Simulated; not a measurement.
# F8Sc2Ta2, r2SCAN with spin-orbit coupling: a self-consistent calculation at fixed positions

Program: an electronic-structure code (development build), plane waves with its own PAW datasets. The cell is a known structure type with other elements put in, at an estimated volume. It was generated, and needn't be a real material.

## Input

Lengths are in Å, energies in eV and positions fractional. Keys for the starting density, mixing and convergence are left out.

```yaml
crystal:
  lattice:
    - [0.0, 5.068974, 0.0]
    - [5.068974, 0.0, 0.0]
    - [2.534487, 2.534487, -5.126883]
  atoms:
    - { symbol: F, position: [0.119, 0.3324, 0.914] }
    - { symbol: F, position: [0.8324, 0.967, 0.414] }
    - { symbol: F, position: [0.467, 0.7536, 0.914] }
    - { symbol: F, position: [0.2536, 0.619, 0.414] }
    - { symbol: F, position: [0.881, 0.6676, 0.086] }
    - { symbol: F, position: [0.1676, 0.033, 0.586] }
    - { symbol: F, position: [0.533, 0.2464, 0.086] }
    - { symbol: F, position: [0.7464, 0.381, 0.586] }
    - { symbol: Sc, position: [0.875, 0.625, 0.75] }
    - { symbol: Sc, position: [0.125, 0.375, 0.25] }
    - { symbol: Ta, position: [0.375, 0.125, 0.75] }
    - { symbol: Ta, position: [0.625, 0.875, 0.25] }
kpoints:
  mp_grid: { grid: [4, 4, 4], shift: [0.0, 0.0, 0.5] }
magnetization:
  noncollinear: true
  spin_orbit: true
scf:
  occupations: { method: fermi_dirac }
hamiltonian:
  pseudopotentials: { kind: paw_fr }
  xc: r2scan
basis:
  ecutwfc: 500
```

## Result

- Free energy: -30600.2267 eV per cell, -2550.0189 eV per atom (its zero depends on the PAW datasets)
- Energy extrapolated to zero smearing: -30600.0325 eV per cell
- Valence electrons: 104
- k-points at the start of the run: 64 (the crystal's symmetry wasn't imposed)
- Spin: spinor wavefunctions, with every site's spin moment under 0.01 μB

Electrons near each atom are the smooth valence density's integral over a sphere (radii in Å: F 0.96, Sc 1.40, Ta 1.40). The spheres may overlap, only waves up to 11 Å⁻¹ are summed, and the values aren't ionic charges.

| Atom | Electrons |
|---|---|
| F 1 | 6.88 |
| F 2 | 6.88 |
| F 3 | 6.88 |
| F 4 | 6.88 |
| F 5 | 6.88 |
| F 6 | 6.88 |
| F 7 | 6.88 |
| F 8 | 6.88 |
| Sc 9 | 9.93 |
| Sc 10 | 9.93 |
| Ta 11 | 12.14 |
| Ta 12 | 12.14 |

Long-wave Fourier components of the smooth valence density, as its integral over the cell times exp(-iG·r), in electrons:

| h k l | d, Å | Re | Im |
|---|---|---|---|
| 0 1 0 | 4.544 | -1.25 | 0.00 |
| 0 1 1 | 4.544 | -1.25 | 0.00 |
| 1 0 0 | 4.544 | 1.25 | 0.00 |
| 1 0 1 | 4.544 | -1.25 | 0.00 |
| 1 1 0 | 2.938 | -22.8 | 0.00 |
| 1 1 2 | 2.938 | 22.8 | 0.00 |
| 1 -1 1 | 2.938 | 22.8 | 0.00 |
| 1 -1 -1 | 2.938 | -22.8 | 0.00 |
| 0 1 2 | 2.834 | -10.5 | 0.00 |
| 0 1 -1 | 2.834 | -10.5 | 0.00 |
| 1 0 2 | 2.834 | 10.5 | 0.00 |
| 1 0 -1 | 2.834 | -10.5 | 0.00 |
| 0 0 2 | 2.563 | -3.10 | 0.00 |
| 0 2 1 | 2.534 | -6.50 | 0.00 |

A later search on this cell and these settings reached a lower state, so the state above isn't the ground state.
